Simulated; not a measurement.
# Se6Sn2, HSE06: a self-consistent calculation at fixed positions

Program: an electronic-structure code (development build), plane waves with its own PAW datasets. The cell is a known structure type with other elements put in, at an estimated volume. It was generated, and needn't be a real material.

## Input

Lengths are in Å, energies in eV and positions fractional. Keys for the starting density, mixing and convergence are left out.

```yaml
crystal:
  lattice:
    - [6.433135, 0.0, 0.0]
    - [-3.216567, 5.571264, 0.0]
    - [-3.216567, 1.857088, 5.980794]
  atoms:
    - { symbol: Se, position: [0.07123, 0.58246, 0.24936] }
    - { symbol: Se, position: [0.41754, 0.23941, 0.24936] }
    - { symbol: Se, position: [0.76059, 0.92877, 0.24936] }
    - { symbol: Se, position: [0.92877, 0.41754, 0.75064] }
    - { symbol: Se, position: [0.58246, 0.76059, 0.75064] }
    - { symbol: Se, position: [0.23941, 0.07123, 0.75064] }
    - { symbol: Sn, position: [0.16627, 0.83373, 0.49881] }
    - { symbol: Sn, position: [0.83373, 0.16627, 0.50119] }
kpoints:
  mp_grid: { grid: [2, 2, 2], shift: [0, 0, 0] }
magnetization:
  spin_polarized: false
scf:
  occupations: { method: fermi_dirac }
hamiltonian:
  pseudopotentials: { kind: paw }
  xc: hse06
basis:
  ecutwfc: 420
```

## Result

The hybrid ran on the mesh above. Its free energy and density were then corrected to a 4×4×3 mesh, by adding the change that a PBE run showed between the two meshes.

- Free energy: -44877.0756 eV per cell, -5609.6345 eV per atom (its zero depends on the PAW datasets)
- Valence electrons: 124
- k-points at the start of the run: 4
- Spin: not polarised

Electrons near each atom are the smooth valence density's integral over a sphere (radii in Å: Se 1.40, Sn 1.40). The spheres may overlap, only waves up to 11 Å⁻¹ are summed, and the values aren't ionic charges.

| Atom | Electrons |
|---|---|
| Se 1 | 14.93 |
| Se 2 | 14.93 |
| Se 3 | 14.93 |
| Se 4 | 14.93 |
| Se 5 | 14.93 |
| Se 6 | 14.93 |
| Sn 7 | 12.42 |
| Sn 8 | 12.42 |

Long-wave Fourier components of the smooth valence density, as its integral over the cell times exp(-iG·r), in electrons:

| h k l | d, Å | Re | Im |
|---|---|---|---|
| 0 0 1 | 5.981 | -23.2 | 0.00 |
| 0 1 0 | 5.321 | 14.1 | 0.00 |
| 1 0 0 | 5.321 | 14.1 | 0.00 |
| 1 -1 -1 | 5.321 | 14.1 | 0.00 |
| 0 1 1 | 4.733 | -12.5 | 0.00 |
| 1 0 -1 | 4.733 | -12.5 | 0.00 |
| 1 -1 0 | 4.733 | -12.5 | 0.00 |
| 1 -1 -2 | 3.494 | -7.59 | 0.00 |
| 0 1 -1 | 3.494 | -7.58 | 0.00 |
| 1 0 1 | 3.494 | -7.59 | 0.00 |
| 2 -1 -1 | 3.217 | -16.7 | 0.00 |
| 1 1 0 | 3.217 | -16.7 | 0.00 |
| 1 -2 -1 | 3.217 | -16.6 | 0.00 |
| 0 1 2 | 3.017 | 5.78 | 0.00 |

This state isn't known to be the ground state.
